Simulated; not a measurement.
# CeNYBaFe2O5, PBE: a self-consistent calculation at fixed positions

Program: an electronic-structure code (development build), plane waves with its own PAW datasets. The cell is a stack of two films. It was generated, and needn't be a real material.

## Input

Lengths are in Å, energies in eV and positions fractional. Keys for the starting density, mixing and convergence are left out.

```yaml
crystal:
  lattice:
    - [3.75076, 0.057235, 0.064069]
    - [-0.057388, -3.626138, 0.055563]
    - [0.196088, -0.169603, 11.179823]
  atoms:
    - { symbol: Ce, position: [0.133085, 0.061225, 0.100672] }
    - { symbol: "N", position: [0.643285, 0.562947, 0.097535] }
    - { symbol: "Y", position: [0.628562, 0.510722, 0.499602] }
    - { symbol: Ba, position: [0.630527, 0.532075, 0.873921] }
    - { symbol: Fe, position: [0.118584, 0.043256, 0.330568] }
    - { symbol: Fe, position: [0.144103, 0.026026, 0.673935] }
    - { symbol: O, position: [0.146653, 0.011039, 0.865715] }
    - { symbol: O, position: [0.622116, 0.023458, 0.368727] }
    - { symbol: O, position: [0.629551, 0.016761, 0.644879] }
    - { symbol: O, position: [0.108626, 0.536113, 0.36558] }
    - { symbol: O, position: [0.119325, 0.521373, 0.640853] }
kpoints:
  mp_grid: { grid: [5, 5, 2], shift: [0.0, 0.5, 0.5] }
magnetization:
  spin_polarized: false
scf:
  occupations: { method: fermi_dirac }
  lower_state_search: "off"
hamiltonian:
  pseudopotentials: { kind: paw }
  xc: pbe
basis:
  ecutwfc: 420
```

## Result

- Free energy: -28561.9832 eV per cell, -2596.5439 eV per atom (its zero depends on the PAW datasets)
- Energy extrapolated to zero smearing: -28561.7849 eV per cell
- Valence electrons: 100
- k-points at the start of the run: 25
- Spin: not polarised

Electrons near each atom are the smooth valence density's integral over a sphere (radii in Å: Ce 1.40, N 1.02, Y 1.40, Ba 1.40, Fe 1.40, O 0.95). The spheres may overlap, only waves up to 11 Å⁻¹ are summed, and the values aren't ionic charges.

| Atom | Electrons |
|---|---|
| Ce 1 | 9.37 |
| N 2 | 4.68 |
| Y 3 | 8.96 |
| Ba 4 | 7.55 |
| Fe 5 | 16.69 |
| Fe 6 | 16.71 |
| O 7 | 5.63 |
| O 8 | 5.71 |
| O 9 | 5.72 |
| O 10 | 5.73 |
| O 11 | 5.73 |

Long-wave Fourier components of the smooth valence density, as its integral over the cell times exp(-iG·r), in electrons:

| h k l | d, Å | Re | Im |
|---|---|---|---|
| 0 0 1 | 11.171 | -16.9 | 2.18 |
| 0 0 2 | 5.585 | -7.58 | 0.69 |
| 1 0 0 | 3.748 | 14.4 | -15.1 |
| 0 0 3 | 3.724 | 24.8 | -6.14 |
| 0 1 0 | 3.623 | 20.3 | -4.53 |
| 1 0 1 | 3.591 | -1.92 | 0.11 |
| 1 0 -1 | 3.516 | -3.99 | 4.58 |
| 0 1 1 | 3.479 | -5.34 | 1.64 |
| 0 1 -1 | 3.416 | -2.00 | 1.61 |
| 1 0 2 | 3.164 | -13.6 | 14.3 |
| 0 1 2 | 3.084 | -18.2 | 3.10 |
| 1 0 -2 | 3.062 | -11.8 | 12.7 |
| 0 1 -2 | 2.997 | -18.0 | 2.66 |
| 0 0 4 | 2.793 | -32.5 | -2.87 |

This state isn't known to be the ground state.
